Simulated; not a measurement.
# CdGa2S4, PBE: a self-consistent calculation at fixed positions

Program: an electronic-structure code (development build), plane waves with its own PAW datasets. The cell is a known structure type with other elements put in, then strained and with its atoms displaced. It was generated, and needn't be a real material.

## Input

Lengths are in Å, energies in eV and positions fractional. Keys for the starting density, mixing and convergence are left out.

```yaml
crystal:
  lattice:
    - [0.029446, 5.608216, -0.035286]
    - [5.27406, 0.029446, -0.103013]
    - [2.747457, 2.851613, -5.154309]
  atoms:
    - { symbol: Cd, position: [0.033967, 0.991747, 0.98204] }
    - { symbol: Ga, position: [0.501891, 0.502879, 0.996201] }
    - { symbol: Ga, position: [0.7461, 0.22707, 0.481168] }
    - { symbol: S, position: [0.3838, 0.410721, 0.720534] }
    - { symbol: S, position: [0.587009, 0.140681, 0.270511] }
    - { symbol: S, position: [0.862079, 0.869374, 0.728592] }
    - { symbol: S, position: [0.148751, 0.585827, 0.280242] }
kpoints:
  mp_grid: { grid: [4, 4, 4], shift: [0.0, 0.0, 0.0] }
magnetization:
  spin_polarized: false
scf:
  occupations: { method: fermi_dirac }
  lower_state_search: "off"
hamiltonian:
  pseudopotentials: { kind: paw }
  xc: pbe
basis:
  ecutwfc: 420
```

## Result

- Free energy: -19432.7158 eV per cell, -2776.1023 eV per atom (its zero depends on the PAW datasets)
- Energy extrapolated to zero smearing: -19432.7158 eV per cell
- Valence electrons: 70
- k-points at the start of the run: 36
- Spin: not polarised

Electrons near each atom are the smooth valence density's integral over a sphere (radii in Å: Cd 1.40, Ga 1.40, S 1.32). The spheres may overlap, only waves up to 11 Å⁻¹ are summed, and the values aren't ionic charges.

| Atom | Electrons |
|---|---|
| Cd 1 | 18.85 |
| Ga 2 | 12.50 |
| Ga 3 | 12.43 |
| S 4 | 5.40 |
| S 5 | 5.52 |
| S 6 | 5.49 |
| S 7 | 5.41 |

Long-wave Fourier components of the smooth valence density, as the integral over the cell of the density times exp(-iG·r), in electrons:

| h k l | d, Å | Re | Im |
|---|---|---|---|
| 0 0 1 | 5.082 | 14.1 | 0.88 |
| 1 0 1 | 4.936 | 5.92 | -11.4 |
| 1 0 0 | 4.884 | 3.62 | 6.62 |
| 0 1 1 | 4.754 | 1.41 | 13.4 |
| 0 1 0 | 4.608 | 5.60 | -9.83 |
| 1 1 1 | 3.861 | 15.9 | -4.57 |
| 1 -1 0 | 3.821 | 15.2 | -1.78 |
| 1 1 2 | 3.130 | 31.7 | -6.45 |
| 1 -1 -1 | 3.083 | 31.2 | -18.1 |
| 1 -1 1 | 3.026 | 31.0 | 8.34 |
| 1 1 0 | 3.022 | 31.1 | 9.68 |
| 1 0 2 | 2.916 | 3.21 | 8.81 |
| 0 1 2 | 2.901 | 7.96 | -4.66 |
| 1 0 -1 | 2.884 | 3.82 | -12.8 |

This state isn't known to be the ground state.
